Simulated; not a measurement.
# O6NaMnCd2H4, a composed functional: a self-consistent calculation at fixed positions

Program: an electronic-structure code (development build), plane waves with its own PAW datasets. The cell is a stack of two films. It was generated, and needn't be a real material.

## Input

Lengths are in Å, energies in eV and positions fractional. Keys for the starting density, mixing and convergence are left out.

```yaml
crystal:
  lattice:
    - [3.079318, -0.024363, 0.016673]
    - [-0.819649, 5.33781, -0.010609]
    - [0.046679, -0.0102, 8.791332]
  atoms:
    - { symbol: O, position: [0.59542, 0.025127, 0.032655] }
    - { symbol: O, position: [0.355246, 0.58819, 0.173954] }
    - { symbol: Na, position: [0.716006, 0.280102, 0.251741] }
    - { symbol: Mn, position: [0.961692, 0.803551, 0.103029] }
    - { symbol: Cd, position: [0.701437, 0.263571, 0.594782] }
    - { symbol: Cd, position: [0.205647, 0.77106, 0.836394] }
    - { symbol: H, position: [0.19922, 0.294826, 0.835098] }
    - { symbol: H, position: [0.710932, 0.781225, 0.598914] }
    - { symbol: H, position: [0.528133, 0.764904, 0.388959] }
    - { symbol: O, position: [0.186643, 0.374996, 0.39397] }
    - { symbol: O, position: [0.187081, 0.156543, 0.759721] }
    - { symbol: O, position: [0.704662, 0.650372, 0.682401] }
    - { symbol: H, position: [0.947819, 0.942163, 0.387903] }
    - { symbol: O, position: [0.646353, 0.946323, 0.393056] }
kpoints:
  mp_grid: { grid: [6, 4, 2], shift: [0.5, 0.5, 0.5] }
magnetization:
  spin_polarized: false
scf:
  occupations: { method: methfessel_paxton, width: 0.1527 }
  lower_state_search: "off"
hamiltonian:
  pseudopotentials: { kind: paw }
  xc: { exchange: r2scan, correlation: pbe }
basis:
  ecutwfc: 500
```

## Result

- Free energy: -25398.4744 eV per cell, -1814.1767 eV per atom (its zero depends on the PAW datasets)
- Energy extrapolated to zero smearing: -25398.4719 eV per cell
- Valence electrons: 104
- k-points at the start of the run: 24
- Spin: not polarised

Electrons near each atom are the smooth valence density's integral over a sphere (radii in Å: O 0.95, Na 1.40, Mn 1.40, Cd 1.40, H 0.66). The spheres may overlap, only waves up to 11 Å⁻¹ are summed, and the values aren't ionic charges.

| Atom | Electrons |
|---|---|
| O 1 | 5.60 |
| O 2 | 5.56 |
| Na 3 | 8.96 |
| Mn 4 | 14.82 |
| Cd 5 | 18.78 |
| Cd 6 | 18.92 |
| H 7 | 0.99 |
| H 8 | 0.94 |
| H 9 | 0.99 |
| O 10 | 5.58 |
| O 11 | 5.89 |
| O 12 | 5.88 |
| H 13 | 1.15 |
| O 14 | 6.07 |

Long-wave Fourier components of the smooth valence density, as its integral over the cell times exp(-iG·r), in electrons:

| h k l | d, Å | Re | Im |
|---|---|---|---|
| 0 0 1 | 8.791 | 0.89 | 7.24 |
| 0 1 0 | 5.331 | 6.04 | 5.06 |
| 0 1 -1 | 4.563 | 11.6 | 28.1 |
| 0 1 1 | 4.554 | 5.63 | 31.8 |
| 0 0 2 | 4.396 | -10.1 | -10.4 |
| 0 1 -2 | 3.395 | 15.9 | -7.55 |
| 0 1 2 | 3.388 | -1.55 | 1.84 |
| 1 0 0 | 3.040 | 1.32 | 7.85 |
| 0 0 3 | 2.930 | -7.06 | -5.15 |
| 1 0 1 | 2.882 | 19.1 | -15.8 |
| 1 0 -1 | 2.864 | 0.52 | -17.3 |
| 1 -1 0 | 2.843 | -17.9 | -8.09 |
| 1 -1 1 | 2.714 | 12.8 | -13.0 |
| 1 -1 -1 | 2.697 | -8.19 | -2.19 |

This state isn't known to be the ground state.
